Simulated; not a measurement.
# Au10Ag4, r2SCAN: a self-consistent calculation at fixed positions

Program: an electronic-structure code (development build), plane waves with its own PAW datasets. The cell is disordered. It was generated, and needn't be a real material.

## Input

Lengths are in Å, energies in eV and positions fractional. Keys for the starting density, mixing and convergence are left out.

```yaml
crystal:
  lattice:
    - [7.440042, -0.048746, -0.017009]
    - [0.179815, 5.731285, -1.1202]
    - [0.439041, -0.479548, 7.054523]
  atoms:
    - { symbol: Au, position: [0.22837, 0.848996, 0.983541] }
    - { symbol: Au, position: [0.398448, 0.377123, 0.992602] }
    - { symbol: Au, position: [0.456873, 0.577724, 0.68032] }
    - { symbol: Au, position: [0.766656, 0.304502, 0.528493] }
    - { symbol: Au, position: [0.244516, 0.270224, 0.431788] }
    - { symbol: Au, position: [0.751819, 0.20097, 0.907982] }
    - { symbol: Ag, position: [0.03882, 0.40827, 0.153412] }
    - { symbol: Ag, position: [0.921533, 0.606587, 0.845275] }
    - { symbol: Ag, position: [0.985851, 0.918542, 0.316791] }
    - { symbol: Ag, position: [0.486587, 0.042675, 0.638439] }
    - { symbol: Au, position: [0.696784, 0.616367, 0.308376] }
    - { symbol: Au, position: [0.335953, 0.739861, 0.322249] }
    - { symbol: Au, position: [0.108043, 0.139913, 0.760004] }
    - { symbol: Au, position: [0.593031, 0.832699, 0.026227] }
kpoints:
  mp_grid: { grid: [3, 3, 3], shift: [0.5, 0.0, 0.0] }
magnetization:
  spin_polarized: false
scf:
  occupations: { method: cold, width: 0.0741 }
  lower_state_search: "off"
hamiltonian:
  pseudopotentials: { kind: paw }
  xc: r2scan
basis:
  ecutwfc: 500
```

## Result

- Free energy: -162048.0422 eV per cell, -11574.8602 eV per atom (its zero depends on the PAW datasets)
- Energy extrapolated to zero smearing: -162048.0413 eV per cell
- Valence electrons: 266
- k-points at the start of the run: 14
- Spin: not polarised

Electrons near each atom are the smooth valence density's integral over a sphere (radii in Å: Au 1.40, Ag 1.40). The spheres may overlap, only waves up to 11 Å⁻¹ are summed, and the values aren't ionic charges.

| Atom | Electrons |
|---|---|
| Au 1 | 17.83 |
| Au 2 | 17.82 |
| Au 3 | 17.84 |
| Au 4 | 17.80 |
| Au 5 | 17.76 |
| Au 6 | 17.81 |
| Ag 7 | 18.01 |
| Ag 8 | 17.96 |
| Ag 9 | 18.00 |
| Ag 10 | 18.05 |
| Au 11 | 17.80 |
| Au 12 | 17.84 |
| Au 13 | 17.80 |
| Au 14 | 17.82 |

Long-wave Fourier components of the smooth valence density, as its integral over the cell times exp(-iG·r), in electrons:

| h k l | d, Å | Re | Im |
|---|---|---|---|
| 1 0 0 | 7.420 | -8.83 | -10.6 |
| 0 0 1 | 6.833 | 14.5 | 3.77 |
| 0 1 0 | 5.644 | -10.4 | -3.84 |
| 1 0 1 | 5.208 | 1.77 | -15.8 |
| 0 1 -1 | 5.034 | -33.1 | 6.50 |
| 1 0 -1 | 4.863 | 14.0 | 15.4 |
| 1 1 0 | 4.585 | 5.40 | -29.9 |
| 1 -1 0 | 4.405 | 0.17 | 6.19 |
| 1 -1 1 | 4.192 | -4.29 | -7.15 |
| 1 1 -1 | 4.140 | -4.07 | 8.28 |
| 0 1 1 | 3.888 | 23.8 | 24.8 |
| 2 0 0 | 3.710 | 1.63 | 6.44 |
| 1 1 1 | 3.544 | -10.1 | 12.6 |
| 0 0 2 | 3.417 | 3.71 | 24.1 |

This state isn't known to be the ground state.
